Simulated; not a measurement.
# Co2N2Li2, PBE +U with spin-orbit coupling: a self-consistent calculation at fixed positions

Program: an electronic-structure code (development build), plane waves with its own PAW datasets. The cell is a known structure type with other elements put in, at an estimated volume. It was generated, and needn't be a real material.

## Input

Lengths are in Å, energies in eV and positions fractional. Keys for the starting density, mixing and convergence are left out.

```yaml
crystal:
  lattice:
    - [1.88369547, 3.26265255, 3.54884602]
    - [-1.88369547, 3.26265255, 0.0]
    - [1.88369547, 3.26265255, -3.54884602]
  atoms:
    - { symbol: Co, position: [0.33335, 0.6666, 0.33335], spin: 3, spin_axis: [0.36395, 0.63038, -0.68568] }
    - { symbol: Co, position: [0.83335, 0.6666, 0.83335], spin: -3, spin_axis: [0.36395, 0.63038, -0.68568] }
    - { symbol: "N", position: [0.08335, 0.6666, 0.58335] }
    - { symbol: "N", position: [0.58335, 0.6666, 0.08335] }
    - { symbol: Li, position: [0.25, 0.0, 0.75] }
    - { symbol: Li, position: [0.75, 0.0, 0.25] }
kpoints:
  mp_grid: { grid: [4, 6, 4], shift: [0.0, 0.5, 0.0] }
magnetization:
  noncollinear: true
  spin_orbit: true
scf:
  occupations: { method: fermi_dirac, width: 0.0969 }
hamiltonian:
  pseudopotentials: { kind: paw_fr }
  xc: pbe
  hubbard:
    projectors: all-electron-ortho-atomic
    sites: [{ species: Co, l: d, u_eff: 6.36 }]
basis:
  ecutwfc: 420
```

## Result

- Free energy: -11424.3234 eV per cell, -1904.0539 eV per atom (its zero depends on the PAW datasets)
- Energy extrapolated to zero smearing: -11424.3234 eV per cell
- Valence electrons: 50
- k-points at the start of the run: 48
- Spin: spinor wavefunctions
- Total spin moment of the cell: about (0.0, 0.0, 0.0) μB

Electrons near each atom are the smooth valence density's integral over a sphere (radii in Å: Co 1.39, N 1.02, Li 1.40). The spheres may overlap, only waves up to 11 Å⁻¹ are summed, and the values aren't ionic charges. The spin moments are the program's own, under a smooth weight round each atom that overlaps its neighbours', so an atom can show some of a neighbour's spin and they needn't add up to the total.

| Atom | Electrons | Spin moment (x, y, z), μB |
|---|---|---|
| Co 1 | 17.09 | 0.03, 0.03, -2.31 |
| Co 2 | 17.09 | -0.03, -0.03, 2.31 |
| N 3 | 4.98 | 0.00, 0.00, 0.00 |
| N 4 | 4.98 | 0.00, 0.00, 0.00 |
| Li 5 | 2.94 | 0.00, 0.00, 0.00 |
| Li 6 | 2.94 | 0.00, 0.00, 0.00 |

Eigenvalues of the Hubbard occupation matrices (spin and orbital together):

- Co 1 3d: 0.01 0.27 0.28 0.85 0.90 0.99 0.99 0.99 1.00 1.00
- Co 2 3d: 0.01 0.27 0.28 0.85 0.90 0.99 0.99 0.99 1.00 1.00

Long-wave Fourier components of the smooth valence density, as its integral over the cell times exp(-iG·r), in electrons:

| h k l | d, Å | Re | Im |
|---|---|---|---|
| 1 0 -1 | 3.549 | 14.7 | 0.00 |
| 0 1 0 | 3.263 | -12.8 | 28.8 |
| 1 0 1 | 3.263 | -12.8 | 28.7 |
| 1 1 1 | 3.263 | -12.8 | -28.8 |
| 0 0 2 | 2.402 | -11.5 | 14.2 |
| 1 1 -1 | 2.402 | -11.5 | 14.2 |
| 2 0 0 | 2.402 | -11.5 | 14.2 |
| 1 -1 -1 | 2.402 | -11.5 | -14.2 |
| 0 1 2 | 2.402 | -11.5 | -14.2 |
| 2 1 0 | 2.402 | -11.5 | -14.2 |
| 1 -1 1 | 1.884 | 24.6 | -0.01 |
| 1 2 1 | 1.884 | 24.5 | 0.01 |
| 2 1 2 | 1.884 | 24.6 | 0.00 |
| 2 0 -2 | 1.774 | 23.0 | 0.00 |

This state isn't known to be the ground state.
